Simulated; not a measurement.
# SmS2Rb, LDA: a self-consistent calculation at fixed positions

Program: an electronic-structure code (development build), plane waves with its own PAW datasets. The cell is strained, with displaced atoms. It was generated, and needn't be a real material.

## Input

Lengths are in Å, energies in eV and positions fractional. Keys for the starting density, mixing and convergence are left out.

```yaml
crystal:
  lattice:
    - [2.065647, 3.499289, -0.030709]
    - [-2.111577, 3.525807, -0.002128]
    - [-0.037304, -2.376598, 7.554907]
  atoms:
    - { symbol: Sm, position: [0.500077, 0.490548, 0.499161] }
    - { symbol: S, position: [0.226588, 0.2337, 0.688088] }
    - { symbol: S, position: [0.762568, 0.76852, 0.30439] }
    - { symbol: Rb, position: [0.986665, 0.005862, 0.997751] }
kpoints:
  mp_grid: { grid: [5, 5, 3], shift: [0.5, 0.5, 0.0] }
magnetization:
  spin_polarized: false
scf:
  occupations: { method: cold, width: 0.05 }
  lower_state_search: "off"
hamiltonian:
  pseudopotentials: { kind: paw }
  xc: lda
basis:
  ecutwfc: 420
```

## Result

- Free energy: -12960.7857 eV per cell, -3240.1964 eV per atom (its zero depends on the PAW datasets)
- Energy extrapolated to zero smearing: -12960.7759 eV per cell
- Valence electrons: 37
- k-points at the start of the run: 38
- Spin: not polarised

Electrons near each atom are the smooth valence density's integral over a sphere (radii in Å: Sm 1.40, S 1.32, Rb 1.40). The spheres may overlap, only waves up to 11 Å⁻¹ are summed, and the values aren't ionic charges.

| Atom | Electrons |
|---|---|
| Sm 1 | 13.71 |
| S 2 | 5.34 |
| S 3 | 5.32 |
| Rb 4 | 7.47 |

Long-wave Fourier components of the smooth valence density, as its integral over the cell times exp(-iG·r), in electrons:

| h k l | d, Å | Re | Im |
|---|---|---|---|
| 0 0 1 | 7.543 | -10.3 | -0.06 |
| 0 0 2 | 3.772 | 10.2 | 0.00 |
| 0 1 0 | 3.570 | -4.16 | -0.79 |
| 1 0 0 | 3.517 | -4.12 | 0.45 |
| 1 1 -1 | 3.476 | -3.87 | -0.36 |
| 0 1 -1 | 3.433 | 8.23 | 0.48 |
| 1 0 -1 | 3.421 | 8.21 | 0.21 |
| 1 1 0 | 3.345 | 8.08 | 0.62 |
| 0 1 1 | 3.054 | 18.0 | 0.55 |
| 1 1 -2 | 2.997 | 17.4 | 0.40 |
| 1 0 1 | 2.997 | 17.5 | 0.73 |
| 1 0 -2 | 2.826 | -1.57 | 0.27 |
| 0 1 -2 | 2.813 | -1.56 | -0.80 |
| 1 1 1 | 2.762 | -1.74 | -0.16 |

This state isn't known to be the ground state.
